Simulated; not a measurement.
# CoSe4SnCu2, revPBE: a self-consistent calculation at fixed positions

Program: an electronic-structure code (development build), plane waves with its own PAW datasets. The cell is a slab in vacuum. It was generated, and needn't be a real material.

## Input

Lengths are in Å, energies in eV and positions fractional. Keys for the starting density, mixing and convergence are left out.

```yaml
crystal:
  lattice:
    - [5.688036, 0.0, 0.0]
    - [2.876425, -6.252334, 0.0]
    - [0.0, 0.0, 21.45135182]
  atoms:
    - { symbol: Co, position: [0.005254, 0.996014, 0.39624542] }
    - { symbol: Se, position: [0.268253, 0.913421, 0.48443511] }
    - { symbol: Se, position: [0.600025, 0.327197, 0.42969268] }
    - { symbol: Se, position: [0.696344, 0.122658, 0.60375458] }
    - { symbol: Se, position: [0.928829, 0.549544, 0.5524812] }
    - { symbol: Sn, position: [0.385504, 0.228622, 0.52027581] }
    - { symbol: Cu, position: [0.698351, 0.618199, 0.45431216] }
    - { symbol: Cu, position: [0.117861, 0.812106, 0.57904051] }
kpoints:
  mp_grid: { grid: [4, 3, 1], shift: [0.5, 0.5, 0.0] }
magnetization:
  spin_polarized: false
scf:
  occupations: { method: fermi_dirac }
  lower_state_search: "off"
hamiltonian:
  pseudopotentials: { kind: paw }
  xc: revpbe
efield:
  axis: 3
  dipole_correction: true
basis:
  ecutwfc: 420
```

## Result

- Free energy: -46308.3829 eV per cell, -5788.5479 eV per atom (its zero depends on the PAW datasets)
- Energy extrapolated to zero smearing: -46308.1859 eV per cell
- Valence electrons: 133
- k-points at the start of the run: 6
- Spin: not polarised

Electrons near each atom are the smooth valence density's integral over a sphere (radii in Å: Co 1.39, Se 1.40, Sn 1.40, Cu 1.40). The spheres may overlap, only waves up to 11 Å⁻¹ are summed, and the values aren't ionic charges.

| Atom | Electrons |
|---|---|
| Co 1 | 16.10 |
| Se 2 | 15.08 |
| Se 3 | 15.03 |
| Se 4 | 15.00 |
| Se 5 | 14.92 |
| Sn 6 | 12.30 |
| Cu 7 | 18.36 |
| Cu 8 | 18.25 |

Long-wave Fourier components of the smooth valence density, as its integral over the cell times exp(-iG·r), in electrons:

| h k l | d, Å | Re | Im |
|---|---|---|---|
| 0 0 1 | 21.451 | -120 | 1.65 |
| 0 0 2 | 10.726 | 84.1 | -2.32 |
| 0 0 3 | 7.151 | -39.0 | 1.50 |
| 0 1 0 | 6.252 | 13.1 | 5.65 |
| 0 1 1 | 6.003 | -11.5 | -5.19 |
| 0 1 -1 | 6.003 | -6.07 | -7.54 |
| 0 1 2 | 5.402 | 3.39 | 5.41 |
| 0 1 -2 | 5.402 | -7.01 | 10.2 |
| 0 0 4 | 5.363 | -1.38 | 0.67 |
| 1 1 0 | 5.188 | 25.4 | 3.21 |
| 1 0 0 | 5.167 | 8.90 | 10.5 |
| 1 1 1 | 5.042 | -33.6 | -7.51 |
| 1 1 -1 | 5.042 | -4.63 | 7.78 |
| 1 0 1 | 5.024 | -3.15 | -3.99 |

This state isn't known to be the ground state.
